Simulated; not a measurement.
# Ge2Zn2Sc4, PBEsol: a self-consistent calculation at fixed positions

Program: an electronic-structure code (development build), plane waves with its own PAW datasets. The cell is a known structure type with other elements put in, at an estimated volume, with no exact symmetry. It was generated, and needn't be a real material.

## Input

Lengths are in Å, energies in eV and positions fractional. Keys for the starting density, mixing and convergence are left out.

```yaml
crystal:
  lattice:
    - [4.4940447, 3.52036621, 0.15670999]
    - [4.42612202, -3.43621901, 0.23920497]
    - [-0.23689781, 0.06115205, -5.17506861]
  atoms:
    - { symbol: Ge, position: [0.788199, 0.221951, 0.739355] }
    - { symbol: Ge, position: [0.214831, 0.772317, 0.258583] }
    - { symbol: Zn, position: [0.514315, 0.492198, 0.009057] }
    - { symbol: Zn, position: [0.508412, 0.493355, 0.507653] }
    - { symbol: Sc, position: [0.307064, 0.040899, 0.740507] }
    - { symbol: Sc, position: [0.67931, 0.960276, 0.253944] }
    - { symbol: Sc, position: [0.03281, 0.316169, 0.255835] }
    - { symbol: Sc, position: [0.970831, 0.685215, 0.766127] }
kpoints:
  mp_grid: { grid: [3, 4, 4], shift: [0.0, 0.5, 0.0] }
magnetization:
  spin_polarized: false
scf:
  occupations: { method: fermi_dirac, width: 0.0281 }
  lower_state_search: "off"
hamiltonian:
  pseudopotentials: { kind: paw }
  xc: pbesol
basis:
  ecutwfc: 420
```

## Result

- Free energy: -23517.3434 eV per cell, -2939.6679 eV per atom (its zero depends on the PAW datasets)
- Energy extrapolated to zero smearing: -23517.3317 eV per cell
- Valence electrons: 96
- k-points at the start of the run: 24
- Spin: not polarised

Electrons near each atom are the smooth valence density's integral over a sphere (radii in Å: Ge 1.40, Zn 1.40, Sc 1.40). The spheres may overlap, only waves up to 11 Å⁻¹ are summed, and the values aren't ionic charges.

| Atom | Electrons |
|---|---|
| Ge 1 | 13.18 |
| Ge 2 | 13.10 |
| Zn 3 | 11.52 |
| Zn 4 | 11.55 |
| Sc 5 | 9.44 |
| Sc 6 | 9.44 |
| Sc 7 | 9.47 |
| Sc 8 | 9.46 |

Long-wave Fourier components of the smooth valence density, as its integral over the cell times exp(-iG·r), in electrons:

| h k l | d, Å | Re | Im |
|---|---|---|---|
| 1 0 0 | 5.534 | -4.89 | 0.96 |
| 0 1 0 | 5.423 | -7.11 | -0.93 |
| 0 0 1 | 5.158 | -1.66 | -0.15 |
| 1 1 0 | 4.446 | 23.8 | -0.58 |
| 0 1 -1 | 3.885 | -12.7 | 0.59 |
| 1 0 -1 | 3.844 | 10.8 | -0.22 |
| 1 0 1 | 3.707 | -9.82 | 1.53 |
| 0 1 1 | 3.606 | 10.4 | 1.58 |
| 1 1 -1 | 3.529 | -2.27 | 0.19 |
| 1 -1 0 | 3.477 | -6.34 | -1.67 |
| 1 1 1 | 3.227 | -0.04 | 1.25 |
| 1 -1 1 | 2.917 | 17.6 | -0.41 |
| 1 -1 -1 | 2.850 | -15.2 | -1.66 |
| 2 0 0 | 2.767 | 2.10 | -2.94 |

This state isn't known to be the ground state.
